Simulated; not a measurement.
# CsI, r2SCAN with spin-orbit coupling: a self-consistent calculation at fixed positions

Program: an electronic-structure code (development build), plane waves with its own PAW datasets. The cell matches entry 9008790 of the Crystallography Open Database, at 1.015 times its volume per atom.

## Input

Lengths are in Å, energies in eV and positions fractional. Keys for the starting density, mixing and convergence are left out.

```yaml
crystal:
  lattice:
    - [4.589897, 0.0, 0.0]
    - [0.0, 4.589897, 0.0]
    - [0.0, 0.0, 4.589897]
  atoms:
    - { symbol: Cs, position: [0.0, 0.0, 0.0] }
    - { symbol: I, position: [0.5, 0.5, 0.5] }
kpoints:
  mp_grid: { grid: [4, 4, 4], shift: [0.5, 0.5, 0.5] }
magnetization:
  noncollinear: true
  spin_orbit: true
scf:
  occupations: { method: fermi_dirac }
hamiltonian:
  pseudopotentials: { kind: paw_fr }
  xc: r2scan
basis:
  ecutwfc: 500
```

## Result

- Free energy: -13192.6550 eV per cell, -6596.3275 eV per atom (its zero depends on the PAW datasets)
- Energy extrapolated to zero smearing: -13192.6550 eV per cell
- Valence electrons: 26
- k-points at the start of the run: 4
- Spin: spinor wavefunctions, with every site's spin moment under 0.01 μB

Electrons near each atom are the smooth valence density's integral over a sphere (radii in Å: Cs 1.40, I 1.40). The spheres may overlap, only waves up to 11 Å⁻¹ are summed, and the values aren't ionic charges.

| Atom | Electrons |
|---|---|
| Cs 1 | 6.67 |
| I 2 | 15.15 |

Long-wave Fourier components of the smooth valence density, as its integral over the cell times exp(-iG·r), in electrons:

| h k l | d, Å | Re | Im |
|---|---|---|---|
| 0 0 1 | 4.590 | -8.12 | 0.00 |
| 0 1 0 | 4.590 | -8.12 | 0.00 |
| 1 0 0 | 4.590 | -8.12 | 0.00 |
| 0 1 1 | 3.245 | 14.3 | 0.00 |
| 0 1 -1 | 3.245 | 14.3 | 0.00 |
| 1 0 1 | 3.245 | 14.3 | 0.00 |
| 1 0 -1 | 3.245 | 14.3 | 0.00 |
| 1 1 0 | 3.245 | 14.3 | 0.00 |
| 1 -1 0 | 3.245 | 14.3 | 0.00 |
| 1 1 1 | 2.650 | -6.69 | 0.00 |
| 1 1 -1 | 2.650 | -6.69 | 0.00 |
| 1 -1 1 | 2.650 | -6.69 | 0.00 |
| 1 -1 -1 | 2.650 | -6.69 | 0.00 |
| 0 0 2 | 2.295 | 8.97 | 0.00 |

This state isn't known to be the ground state.
